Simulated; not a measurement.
# ZrSe2, r2SCAN: a self-consistent calculation at fixed positions

Program: an electronic-structure code (development build), plane waves with its own PAW datasets. The cell is a known structure type with other elements put in, then strained and with its atoms displaced. It was generated, and needn't be a real material.

## Input

Lengths are in Å, energies in eV and positions fractional. Keys for the starting density, mixing and convergence are left out.

```yaml
crystal:
  lattice:
    - [0.00676, 3.111863, 3.117217]
    - [3.096753, 0.016069, 3.107908]
    - [3.10145, 3.107251, 0.011372]
  atoms:
    - { symbol: Zr, position: [0.017024, 0.012477, 0.985948] }
    - { symbol: Se, position: [0.238641, 0.255058, 0.246042] }
    - { symbol: Se, position: [0.75541, 0.733401, 0.764286] }
kpoints:
  mp_grid: { grid: [5, 5, 5], shift: [0.0, 0.0, 0.0] }
magnetization:
  spin_polarized: false
scf:
  occupations: { method: cold, width: 0.0704 }
  lower_state_search: "off"
hamiltonian:
  pseudopotentials: { kind: paw }
  xc: r2scan
basis:
  ecutwfc: 500
```

## Result

- Free energy: -15154.1004 eV per cell, -5051.3668 eV per atom (its zero depends on the PAW datasets)
- Energy extrapolated to zero smearing: -15154.1001 eV per cell
- Valence electrons: 44
- k-points at the start of the run: 63
- Spin: not polarised

Electrons near each atom are the smooth valence density's integral over a sphere (radii in Å: Zr 1.40, Se 1.40). The spheres may overlap, only waves up to 11 Å⁻¹ are summed, and the values aren't ionic charges.

| Atom | Electrons |
|---|---|
| Zr 1 | 10.09 |
| Se 2 | 15.43 |
| Se 3 | 15.43 |

Long-wave Fourier components of the smooth valence density, as the integral over the cell of the density times exp(-iG·r), in electrons:

| h k l | d, Å | Re | Im |
|---|---|---|---|
| 1 1 1 | 3.594 | 6.02 | -0.70 |
| 1 0 0 | 3.584 | 8.29 | -0.72 |
| 0 0 1 | 3.577 | 8.40 | 0.57 |
| 0 1 0 | 3.570 | 5.36 | -0.61 |
| 1 1 0 | 3.107 | -16.4 | -2.40 |
| 1 0 1 | 3.102 | -16.2 | 0.19 |
| 0 1 1 | 3.096 | -16.3 | -0.02 |
| 2 1 1 | 2.202 | 20.8 | -0.08 |
| 1 1 2 | 2.195 | 20.8 | -0.20 |
| 1 2 1 | 2.194 | 20.7 | 0.34 |
| 1 0 -1 | 2.192 | 20.8 | 0.13 |
| 0 1 -1 | 2.188 | 20.6 | 0.53 |
| 1 -1 0 | 2.187 | 20.7 | -0.40 |
| 2 2 1 | 1.877 | 2.92 | -0.75 |

This state isn't known to be the ground state.
